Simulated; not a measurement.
# YRh, HSE06: a self-consistent calculation at fixed positions

Program: an electronic-structure code (development build), plane waves with its own PAW datasets. The cell matches entry 2310893 of the Crystallography Open Database, at 1.035 times its volume per atom.

## Input

Lengths are in Å, energies in eV and positions fractional. Keys for the starting density, mixing and convergence are left out.

```yaml
crystal:
  lattice:
    - [3.44621802, 0.0, 0.0]
    - [0.0, 3.44621802, 0.0]
    - [0.0, 0.0, 3.44621802]
  atoms:
    - { symbol: "Y", position: [0.5, 0.5, 0.5] }
    - { symbol: Rh, position: [0.0, 0.0, 0.0], spin: 1.0 }
kpoints:
  mp_grid: { grid: [3, 3, 3], shift: [0, 0, 0] }
magnetization:
  spin_polarized: true
scf:
  occupations: { method: fermi_dirac }
hamiltonian:
  pseudopotentials: { kind: paw }
  xc: hse06
basis:
  ecutwfc: 420
```

## Result

The hybrid ran on the mesh above. Its free energy and density were then corrected to a 5×5×5 mesh, by adding the change that a PBE run showed between the two meshes.

- Free energy: -10258.0092 eV per cell, -5129.0046 eV per atom (its zero depends on the PAW datasets)
- Valence electrons: 28
- k-points at the start of the run: 4
- Spin: collinear, with every site's spin moment under 0.01 μB

Electrons near each atom are the smooth valence density's integral over a sphere (radii in Å: Y 1.40, Rh 1.40). The spheres may overlap, only waves up to 11 Å⁻¹ are summed, and the values aren't ionic charges.

| Atom | Electrons |
|---|---|
| Y 1 | 8.89 |
| Rh 2 | 16.27 |

Long-wave Fourier components of the smooth valence density, as its integral over the cell times exp(-iG·r), in electrons:

| h k l | d, Å | Re | Im |
|---|---|---|---|
| 0 0 1 | 3.446 | 5.94 | 0.00 |
| 0 1 0 | 3.446 | 5.94 | 0.00 |
| 1 0 0 | 3.446 | 5.94 | 0.00 |
| 0 1 1 | 2.437 | 12.7 | 0.00 |
| 0 1 -1 | 2.437 | 12.7 | 0.00 |
| 1 0 1 | 2.437 | 12.7 | 0.00 |
| 1 0 -1 | 2.437 | 12.7 | 0.00 |
| 1 1 0 | 2.437 | 12.7 | 0.00 |
| 1 -1 0 | 2.437 | 12.7 | 0.00 |
| 1 1 1 | 1.990 | 3.69 | 0.00 |
| 1 1 -1 | 1.990 | 3.69 | 0.00 |
| 1 -1 1 | 1.990 | 3.69 | 0.00 |
| 1 -1 -1 | 1.990 | 3.69 | 0.00 |
| 0 0 2 | 1.723 | 7.09 | 0.00 |

This state isn't known to be the ground state.
